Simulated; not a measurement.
# H8K4N4, a composed functional: a self-consistent calculation at fixed positions

Program: an electronic-structure code (development build), plane waves with its own PAW datasets. The cell is a slab in vacuum. It was generated, and needn't be a real material.

## Input

Lengths are in Å, energies in eV and positions fractional. Keys for the starting density, mixing and convergence are left out.

```yaml
crystal:
  lattice:
    - [6.425143, 0.0, 0.0]
    - [-0.432344, 6.19671, 0.0]
    - [0.0, 0.0, 21.6230115]
  atoms:
    - { symbol: H, position: [0.874534, 0.15151, 0.40327987] }
    - { symbol: H, position: [0.835626, 0.732112, 0.54652373] }
    - { symbol: H, position: [0.107274, 0.60326, 0.39309973] }
    - { symbol: H, position: [0.097125, 0.186838, 0.53635406] }
    - { symbol: H, position: [0.099408, 0.420342, 0.45427874] }
    - { symbol: H, position: [0.074417, 0.998381, 0.59139504] }
    - { symbol: H, position: [0.860292, 0.983335, 0.46345599] }
    - { symbol: H, position: [0.834263, 0.537317, 0.60690027] }
    - { symbol: K, position: [0.292053, 0.022631, 0.4290272] }
    - { symbol: K, position: [0.259131, 0.595859, 0.56863381] }
    - { symbol: K, position: [0.687959, 0.546596, 0.43579867] }
    - { symbol: K, position: [0.670623, 0.126261, 0.56932762] }
    - { symbol: "N", position: [0.773058, 0.05306, 0.43863265] }
    - { symbol: "N", position: [0.715614, 0.633028, 0.57872461] }
    - { symbol: "N", position: [0.208457, 0.52682, 0.4250519] }
    - { symbol: "N", position: [0.181033, 0.092901, 0.56586985] }
kpoints:
  mp_grid: { grid: [3, 3, 1], shift: [0.5, 0.5, 0.0] }
magnetization:
  spin_polarized: false
scf:
  occupations: { method: fermi_dirac }
  lower_state_search: "off"
hamiltonian:
  pseudopotentials: { kind: paw }
  xc:
    exchange: { pbe: { weight: 1.0, kappa: 0.839, mu: 0.2042 } }
    correlation: { pbe: { weight: 1.0, beta: 0.055 } }
efield:
  axis: 3
  dipole_correction: true
  amplitude: 0.131
basis:
  ecutwfc: 420
```

## Result

- Free energy: -7808.9353 eV per cell, -488.0585 eV per atom (its zero depends on the PAW datasets)
- Energy extrapolated to zero smearing: -7808.9353 eV per cell
- Valence electrons: 64
- k-points at the start of the run: 5
- Spin: not polarised

Electrons near each atom are the smooth valence density's integral over a sphere (radii in Å: H 0.66, K 1.40, N 1.02). The spheres may overlap, only waves up to 11 Å⁻¹ are summed, and the values aren't ionic charges.

| Atom | Electrons |
|---|---|
| H 1 | 0.77 |
| H 2 | 0.75 |
| H 3 | 0.87 |
| H 4 | 0.94 |
| H 5 | 0.81 |
| H 6 | 0.95 |
| H 7 | 1.21 |
| H 8 | 0.75 |
| K 9 | 7.81 |
| K 10 | 7.81 |
| K 11 | 7.81 |
| K 12 | 7.81 |
| N 13 | 5.15 |
| N 14 | 4.84 |
| N 15 | 4.98 |
| N 16 | 5.12 |

Long-wave Fourier components of the smooth valence density, as its integral over the cell times exp(-iG·r), in electrons:

| h k l | d, Å | Re | Im |
|---|---|---|---|
| 0 0 1 | 21.623 | -57.3 | 0.34 |
| 0 0 2 | 10.812 | 39.2 | -0.48 |
| 0 0 3 | 7.208 | -15.0 | 0.31 |
| 1 0 0 | 6.410 | -1.19 | 0.04 |
| 0 1 0 | 6.197 | 0.14 | -0.10 |
| 1 0 1 | 6.145 | -0.03 | -0.48 |
| 1 0 -1 | 6.145 | 2.31 | 0.24 |
| 0 1 1 | 5.957 | -0.77 | 0.23 |
| 0 1 -1 | 5.957 | -0.03 | 0.29 |
| 1 0 2 | 5.513 | 0.63 | 0.87 |
| 1 0 -2 | 5.513 | -2.48 | -0.18 |
| 0 0 4 | 5.406 | -8.73 | 0.16 |
| 0 1 2 | 5.376 | 1.55 | -0.67 |
| 0 1 -2 | 5.376 | 0.48 | -0.65 |

This state isn't known to be the ground state.
